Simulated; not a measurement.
# TiCd7S8, PBE: a self-consistent calculation at fixed positions

Program: an electronic-structure code (development build), plane waves with its own PAW datasets. The cell is a crystal's, with a point defect. It was generated, and needn't be a real material.

## Input

Lengths are in Å, energies in eV and positions fractional. Keys for the starting density, mixing and convergence are left out.

```yaml
crystal:
  lattice:
    - [0.0, 5.86544382, 5.86544382]
    - [5.86544382, 0.0, 5.86544382]
    - [5.86544382, 5.86544382, 0.0]
  atoms:
    - { symbol: Ti, position: [0.0, 0.0, 0.0], spin: 2.0 }
    - { symbol: Cd, position: [0.0, 0.0, 0.5] }
    - { symbol: Cd, position: [0.0, 0.5, 0.0] }
    - { symbol: Cd, position: [0.0, 0.5, 0.5] }
    - { symbol: Cd, position: [0.5, 0.0, 0.0] }
    - { symbol: Cd, position: [0.5, 0.0, 0.5] }
    - { symbol: Cd, position: [0.5, 0.5, 0.0] }
    - { symbol: Cd, position: [0.5, 0.5, 0.5] }
    - { symbol: S, position: [0.123538107, 0.123538107, 0.123538107] }
    - { symbol: S, position: [0.123538107, 0.123538107, 0.62938568] }
    - { symbol: S, position: [0.123538107, 0.62938568, 0.123538107] }
    - { symbol: S, position: [0.125, 0.625, 0.625] }
    - { symbol: S, position: [0.62938568, 0.123538107, 0.123538107] }
    - { symbol: S, position: [0.625, 0.125, 0.625] }
    - { symbol: S, position: [0.625, 0.625, 0.125] }
    - { symbol: S, position: [0.625, 0.625, 0.625] }
kpoints:
  mp_grid: { grid: [3, 3, 3], shift: [0.0, 0.0, 0.0] }
magnetization:
  spin_polarized: true
scf:
  occupations: { method: fermi_dirac, width: 0.0124 }
hamiltonian:
  pseudopotentials: { kind: paw }
  xc: pbe
basis:
  ecutwfc: 420
```

## Result

- Free energy: -67507.8386 eV per cell, -4219.2399 eV per atom (its zero depends on the PAW datasets)
- Energy extrapolated to zero smearing: -67507.8376 eV per cell
- Valence electrons: 200
- k-points at the start of the run: 4
- Spin: collinear
- Total spin moment of the cell: about 1.9 μB

Electrons near each atom are the smooth valence density's integral over a sphere (radii in Å: Ti 1.40, Cd 1.40, S 1.32). The spheres may overlap, only waves up to 11 Å⁻¹ are summed, and the values aren't ionic charges. The spin moments are the program's own, from other spheres that don't overlap.

| Atom | Electrons | Spin moment, μB |
|---|---|---|
| Ti 1 | 10.77 | 1.35 |
| Cd 2 | 18.76 | 0.01 |
| Cd 3 | 18.76 | 0.01 |
| Cd 4 | 18.76 | 0.01 |
| Cd 5 | 18.76 | 0.01 |
| Cd 6 | 18.76 | 0.01 |
| Cd 7 | 18.76 | 0.01 |
| Cd 8 | 18.76 | 0.00 |
| S 9 | 5.38 | -0.01 |
| S 10 | 5.38 | -0.01 |
| S 11 | 5.38 | -0.01 |
| S 12 | 5.37 | 0.00 |
| S 13 | 5.38 | -0.01 |
| S 14 | 5.37 | 0.00 |
| S 15 | 5.37 | 0.00 |
| S 16 | 5.37 | 0.00 |

Long-wave Fourier components of the smooth valence density, as its integral over the cell times exp(-iG·r), in electrons:

| h k l | d, Å | Re | Im |
|---|---|---|---|
| 0 0 1 | 6.773 | -7.42 | 0.20 |
| 0 1 0 | 6.773 | -7.42 | 0.20 |
| 1 0 0 | 6.773 | -7.42 | 0.20 |
| 1 1 1 | 6.773 | -7.42 | -0.20 |
| 0 1 1 | 5.865 | -7.12 | 0.00 |
| 1 0 1 | 5.865 | -7.12 | 0.00 |
| 1 1 0 | 5.865 | -7.12 | 0.00 |
| 0 1 -1 | 4.147 | -6.97 | 0.00 |
| 1 0 -1 | 4.147 | -6.97 | 0.00 |
| 1 1 2 | 4.147 | -6.97 | 0.00 |
| 1 -1 0 | 4.147 | -6.97 | 0.00 |
| 1 2 1 | 4.147 | -6.97 | 0.00 |
| 2 1 1 | 4.147 | -6.97 | 0.00 |
| 0 1 2 | 3.537 | -6.55 | -0.06 |

This state isn't known to be the ground state.
